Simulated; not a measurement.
# SnLuPd2, a composed functional: a self-consistent calculation at fixed positions

Program: an electronic-structure code (development build), plane waves with its own PAW datasets. The cell is strained, with displaced atoms. It was generated, and needn't be a real material.

## Input

Lengths are in Å, energies in eV and positions fractional. Keys for the starting density, mixing and convergence are left out.

```yaml
crystal:
  lattice:
    - [0.011627, 3.297556, 3.300045]
    - [3.315278, -0.00816, 3.319832]
    - [3.289229, 3.291294, 0.017889]
  atoms:
    - { symbol: Sn, position: [0.49797, 0.488422, 0.51425] }
    - { symbol: Lu, position: [0.018801, 0.988329, 0.993372] }
    - { symbol: Pd, position: [0.252836, 0.243262, 0.268814] }
    - { symbol: Pd, position: [0.745788, 0.759486, 0.743194] }
kpoints:
  mp_grid: { grid: [5, 5, 5], shift: [0.0, 0.0, 0.0] }
magnetization:
  spin_polarized: false
scf:
  occupations: { method: cold, width: 0.0336 }
  lower_state_search: "off"
hamiltonian:
  pseudopotentials: { kind: paw }
  xc: { exchange: { pbe: 0.76, rpw86: 0.24 }, correlation: vwn5 }
basis:
  ecutwfc: 420
```

## Result

- Free energy: -35000.7384 eV per cell, -8750.1846 eV per atom (its zero depends on the PAW datasets)
- Energy extrapolated to zero smearing: -35000.7383 eV per cell
- Valence electrons: 75
- k-points at the start of the run: 63
- Spin: not polarised

Electrons near each atom are the smooth valence density's integral over a sphere (radii in Å: Sn 1.40, Lu 1.40, Pd 1.40). The spheres may overlap, only waves up to 11 Å⁻¹ are summed, and the values aren't ionic charges.

| Atom | Electrons |
|---|---|
| Sn 1 | 12.44 |
| Lu 2 | 23.07 |
| Pd 3 | 17.48 |
| Pd 4 | 17.48 |

Long-wave Fourier components of the smooth valence density, as its integral over the cell times exp(-iG·r), in electrons:

| h k l | d, Å | Re | Im |
|---|---|---|---|
| 0 1 0 | 3.830 | 11.0 | 0.70 |
| 1 1 1 | 3.817 | 11.0 | -0.08 |
| 1 0 0 | 3.799 | 8.87 | -2.42 |
| 0 0 1 | 3.790 | 7.43 | 1.76 |
| 1 1 0 | 3.301 | 1.78 | 0.05 |
| 1 0 1 | 3.299 | 1.89 | -1.23 |
| 0 1 1 | 3.296 | 1.74 | 3.11 |
| 1 2 1 | 2.346 | 39.2 | 0.51 |
| 1 -1 0 | 2.337 | 38.8 | -2.89 |
| 0 1 -1 | 2.334 | 38.8 | 2.00 |
| 2 1 1 | 2.333 | 38.9 | -2.38 |
| 1 1 2 | 2.326 | 38.7 | -1.48 |
| 1 0 -1 | 2.319 | 38.5 | -0.88 |
| 1 2 0 | 1.997 | 6.22 | -0.45 |

This state isn't known to be the ground state.
